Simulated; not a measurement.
# NaPb3, BLYP: a self-consistent calculation at fixed positions

Program: an electronic-structure code (development build), plane waves with its own PAW datasets. The cell is a known structure type with other elements put in, at an estimated volume. It was generated, and needn't be a real material.

## Input

Lengths are in Å, energies in eV and positions fractional. Keys for the starting density, mixing and convergence are left out.

```yaml
crystal:
  lattice:
    - [4.855866, 0.0, 0.0]
    - [0.0, 4.855866, 0.0]
    - [0.0, 0.0, 4.913569]
  atoms:
    - { symbol: Na, position: [0.0, 0.0, 0.0] }
    - { symbol: Pb, position: [0.5, 0.5, 0.0] }
    - { symbol: Pb, position: [0.0, 0.5, 0.5] }
    - { symbol: Pb, position: [0.5, 0.0, 0.5] }
kpoints:
  mp_grid: { grid: [4, 4, 4], shift: [0.0, 0.0, 0.0] }
magnetization:
  spin_polarized: false
scf:
  occupations: { method: fermi_dirac }
  lower_state_search: "off"
hamiltonian:
  pseudopotentials: { kind: paw }
  xc: blyp
basis:
  ecutwfc: 420
```

## Result

- Free energy: -37293.7785 eV per cell, -9323.4446 eV per atom (its zero depends on the PAW datasets)
- Energy extrapolated to zero smearing: -37293.7504 eV per cell
- Valence electrons: 51
- k-points at the start of the run: 18
- Spin: not polarised

Electrons near each atom are the smooth valence density's integral over a sphere (radii in Å: Na 1.40, Pb 1.40). The spheres may overlap, only waves up to 11 Å⁻¹ are summed, and the values aren't ionic charges.

| Atom | Electrons |
|---|---|
| Na 1 | 8.27 |
| Pb 2 | 12.03 |
| Pb 3 | 12.03 |
| Pb 4 | 12.03 |

Long-wave Fourier components of the smooth valence density, as the integral over the cell of the density times exp(-iG·r), in electrons:

| h k l | d, Å | Re | Im |
|---|---|---|---|
| 0 0 1 | 4.914 | -3.06 | 0.00 |
| 0 1 0 | 4.856 | -3.02 | 0.00 |
| 1 0 0 | 4.856 | -3.02 | 0.00 |
| 0 1 1 | 3.454 | -1.56 | 0.00 |
| 0 1 -1 | 3.454 | -1.56 | 0.00 |
| 1 0 1 | 3.454 | -1.56 | 0.00 |
| 1 0 -1 | 3.454 | -1.56 | 0.00 |
| 1 1 0 | 3.434 | -1.54 | 0.00 |
| 1 -1 0 | 3.434 | -1.54 | 0.00 |
| 1 1 1 | 2.814 | 27.3 | 0.00 |
| 1 1 -1 | 2.814 | 27.3 | 0.00 |
| 1 -1 1 | 2.814 | 27.3 | 0.00 |
| 1 -1 -1 | 2.814 | 27.3 | 0.00 |
| 0 0 2 | 2.457 | 23.6 | 0.00 |

This state isn't known to be the ground state.
